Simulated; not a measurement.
# P2Ni2Y, a composed functional: a self-consistent calculation at fixed positions

Program: an electronic-structure code (development build), plane waves with its own PAW datasets. The cell matches entry 1538586 of the Crystallography Open Database, at 1.036 times its volume per atom.

## Input

Lengths are in Å, energies in eV and positions fractional. Keys for the starting density, mixing and convergence are left out.

```yaml
crystal:
  lattice:
    - [0.0, 3.905216, 0.0]
    - [3.905216, 0.0, 0.0]
    - [1.952608, 1.952608, -4.721881]
  atoms:
    - { symbol: P, position: [0.375, 0.375, 0.25] }
    - { symbol: P, position: [0.625, 0.625, 0.75] }
    - { symbol: Ni, position: [0.75, 0.25, 0.5] }
    - { symbol: Ni, position: [0.25, 0.75, 0.5] }
    - { symbol: "Y", position: [0.0, 0.0, 0.0] }
kpoints:
  mp_grid: { grid: [5, 5, 4], shift: [0.0, 0.0, 0.0] }
magnetization:
  spin_polarized: false
scf:
  occupations: { method: fermi_dirac }
  lower_state_search: "off"
hamiltonian:
  pseudopotentials: { kind: paw }
  xc: { exchange: rpw86, correlation: vwn5 }
basis:
  ecutwfc: 420
```

## Result

- Free energy: -17298.8909 eV per cell, -3459.7782 eV per atom (its zero depends on the PAW datasets)
- Energy extrapolated to zero smearing: -17298.8593 eV per cell
- Valence electrons: 57
- k-points at the start of the run: 33
- Spin: not polarised

Electrons near each atom are the smooth valence density's integral over a sphere (radii in Å: P 1.39, Ni 1.38, Y 1.40). The spheres may overlap, only waves up to 11 Å⁻¹ are summed, and the values aren't ionic charges.

| Atom | Electrons |
|---|---|
| P 1 | 5.03 |
| P 2 | 5.03 |
| Ni 3 | 18.16 |
| Ni 4 | 18.16 |
| Y 5 | 8.95 |

Long-wave Fourier components of the smooth valence density, as its integral over the cell times exp(-iG·r), in electrons:

| h k l | d, Å | Re | Im |
|---|---|---|---|
| 0 0 1 | 4.722 | -24.1 | 0.00 |
| 0 1 0 | 3.609 | 2.80 | 0.00 |
| 0 1 1 | 3.609 | 2.80 | 0.00 |
| 1 0 0 | 3.609 | 2.80 | 0.00 |
| 1 0 1 | 3.609 | 2.80 | 0.00 |
| 1 1 1 | 2.761 | -18.5 | 0.00 |
| 1 -1 0 | 2.761 | -18.5 | 0.00 |
| 0 1 2 | 2.451 | 5.54 | 0.00 |
| 0 1 -1 | 2.451 | 5.54 | 0.00 |
| 1 0 2 | 2.451 | 5.54 | 0.00 |
| 1 0 -1 | 2.451 | 5.54 | 0.00 |
| 1 1 0 | 2.384 | 27.9 | 0.00 |
| 1 1 2 | 2.384 | 27.9 | 0.00 |
| 1 -1 1 | 2.384 | 27.9 | 0.00 |

This state isn't known to be the ground state.
